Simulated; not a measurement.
# GeH4SrLi2, r2SCAN: a self-consistent calculation at fixed positions

Program: an electronic-structure code (development build), plane waves with its own PAW datasets. The cell is a known structure type with other elements put in, at an estimated volume. It was generated, and needn't be a real material.

## Input

Lengths are in Å, energies in eV and positions fractional. Keys for the starting density, mixing and convergence are left out.

```yaml
crystal:
  lattice:
    - [-2.856392, 2.856392, 3.384269]
    - [2.856392, -2.856392, 3.384269]
    - [2.856392, 2.856392, -3.384269]
  atoms:
    - { symbol: Ge, position: [0.5, 0.5, 0.0] }
    - { symbol: H, position: [0.14205, 0.53335, 0.0] }
    - { symbol: H, position: [0.46665, 0.46665, 0.6087] }
    - { symbol: H, position: [0.53335, 0.14205, 0.0] }
    - { symbol: H, position: [0.85795, 0.85795, 0.3913] }
    - { symbol: Sr, position: [0.0, 0.0, 0.0] }
    - { symbol: Li, position: [0.75, 0.25, 0.5] }
    - { symbol: Li, position: [0.25, 0.75, 0.5] }
kpoints:
  mp_grid: { grid: [4, 4, 5], shift: [0.0, 0.0, 0.0] }
magnetization:
  spin_polarized: false
scf:
  occupations: { method: fermi_dirac }
  lower_state_search: "off"
hamiltonian:
  pseudopotentials: { kind: paw }
  xc: r2scan
basis:
  ecutwfc: 500
```

## Result

- Free energy: -8331.1270 eV per cell, -1041.3909 eV per atom (its zero depends on the PAW datasets)
- Energy extrapolated to zero smearing: -8331.0849 eV per cell
- Valence electrons: 34
- k-points at the start of the run: 27
- Spin: not polarised

Electrons near each atom are the smooth valence density's integral over a sphere (radii in Å: Ge 1.40, H 0.66, Sr 1.40, Li 1.40). The spheres may overlap, only waves up to 11 Å⁻¹ are summed, and the values aren't ionic charges.

| Atom | Electrons |
|---|---|
| Ge 1 | 12.80 |
| H 2 | 0.62 |
| H 3 | 0.62 |
| H 4 | 0.62 |
| H 5 | 0.62 |
| Sr 6 | 8.01 |
| Li 7 | 2.60 |
| Li 8 | 2.60 |

Long-wave Fourier components of the smooth valence density, as its integral over the cell times exp(-iG·r), in electrons:

| h k l | d, Å | Re | Im |
|---|---|---|---|
| 0 1 0 | 4.366 | -5.56 | 0.00 |
| 0 1 -1 | 4.366 | -5.55 | 0.00 |
| 1 0 0 | 4.366 | -5.56 | 0.00 |
| 1 0 -1 | 4.366 | -5.55 | 0.00 |
| 0 0 1 | 4.040 | 13.4 | 0.00 |
| 1 -1 0 | 4.040 | 13.4 | 0.00 |
| 1 1 -1 | 3.384 | 10.0 | 0.01 |
| 1 -1 1 | 2.856 | 15.0 | 0.00 |
| 1 -1 -1 | 2.856 | 15.0 | 0.00 |
| 0 2 -1 | 2.594 | 15.9 | -1.99 |
| 1 1 0 | 2.594 | 15.9 | 1.98 |
| 1 1 -2 | 2.594 | 15.9 | 1.98 |
| 2 0 -1 | 2.594 | 15.9 | -1.99 |
| 0 1 1 | 2.390 | -4.64 | -1.09 |

This state isn't known to be the ground state.
